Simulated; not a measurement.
# Co2Pt4O8, a composed functional: a self-consistent calculation at fixed positions

Program: an electronic-structure code (development build), plane waves with its own PAW datasets. The cell is a known structure type with other elements put in, at an estimated volume. It was generated, and needn't be a real material.

## Input

Lengths are in Å, energies in eV and positions fractional. Keys for the starting density, mixing and convergence are left out.

```yaml
crystal:
  lattice:
    - [0.0, 4.240187, 4.240187]
    - [4.240187, 0.0, 4.240187]
    - [4.240187, 4.240187, 0.0]
  atoms:
    - { symbol: Co, position: [0.125, 0.125, 0.125] }
    - { symbol: Co, position: [0.875, 0.875, 0.875] }
    - { symbol: Pt, position: [0.5, 0.5, 0.5] }
    - { symbol: Pt, position: [0.0, 0.5, 0.5] }
    - { symbol: Pt, position: [0.5, 0.5, 0.0] }
    - { symbol: Pt, position: [0.5, 0.0, 0.5] }
    - { symbol: O, position: [0.261, 0.261, 0.261] }
    - { symbol: O, position: [0.283, 0.739, 0.739] }
    - { symbol: O, position: [0.261, 0.261, 0.717] }
    - { symbol: O, position: [0.739, 0.283, 0.739] }
    - { symbol: O, position: [0.717, 0.261, 0.261] }
    - { symbol: O, position: [0.739, 0.739, 0.739] }
    - { symbol: O, position: [0.261, 0.717, 0.261] }
    - { symbol: O, position: [0.739, 0.739, 0.283] }
kpoints:
  mp_grid: { grid: [4, 4, 4], shift: [0.0, 0.0, 0.0] }
magnetization:
  spin_polarized: false
scf:
  occupations: { method: fermi_dirac }
  lower_state_search: "off"
hamiltonian:
  pseudopotentials: { kind: paw }
  xc: { exchange: { b88: 0.14, rpw86: 0.86 }, correlation: pbe }
basis:
  ecutwfc: 420
```

## Result

- Free energy: -65244.5581 eV per cell, -4660.3256 eV per atom (its zero depends on the PAW datasets)
- Energy extrapolated to zero smearing: -65244.3714 eV per cell
- Valence electrons: 154
- k-points at the start of the run: 8
- Spin: not polarised

Electrons near each atom are the smooth valence density's integral over a sphere (radii in Å: Co 1.39, Pt 1.40, O 0.95). The spheres may overlap, only waves up to 11 Å⁻¹ are summed, and the values aren't ionic charges.

| Atom | Electrons |
|---|---|
| Co 1 | 16.78 |
| Co 2 | 16.78 |
| Pt 3 | 17.56 |
| Pt 4 | 17.56 |
| Pt 5 | 17.56 |
| Pt 6 | 17.56 |
| O 7 | 5.75 |
| O 8 | 5.75 |
| O 9 | 5.75 |
| O 10 | 5.75 |
| O 11 | 5.75 |
| O 12 | 5.75 |
| O 13 | 5.75 |
| O 14 | 5.75 |

Long-wave Fourier components of the smooth valence density, as its integral over the cell times exp(-iG·r), in electrons:

| h k l | d, Å | Re | Im |
|---|---|---|---|
| 0 0 1 | 4.896 | -12.2 | 0.00 |
| 0 1 0 | 4.896 | -12.2 | 0.00 |
| 1 0 0 | 4.896 | -12.2 | 0.00 |
| 1 1 1 | 4.896 | 12.2 | 0.00 |
| 0 1 -1 | 2.998 | 25.8 | 0.00 |
| 1 0 -1 | 2.998 | 25.8 | 0.00 |
| 1 1 2 | 2.998 | -25.8 | 0.00 |
| 1 2 1 | 2.998 | -25.8 | 0.00 |
| 1 -1 0 | 2.998 | 25.8 | 0.00 |
| 2 1 1 | 2.998 | -25.8 | 0.00 |
| 0 1 2 | 2.557 | -33.5 | 0.00 |
| 0 2 1 | 2.557 | -33.5 | 0.00 |
| 1 0 2 | 2.557 | -33.5 | 0.00 |
| 1 1 -1 | 2.557 | 33.5 | 0.00 |

This state isn't known to be the ground state.
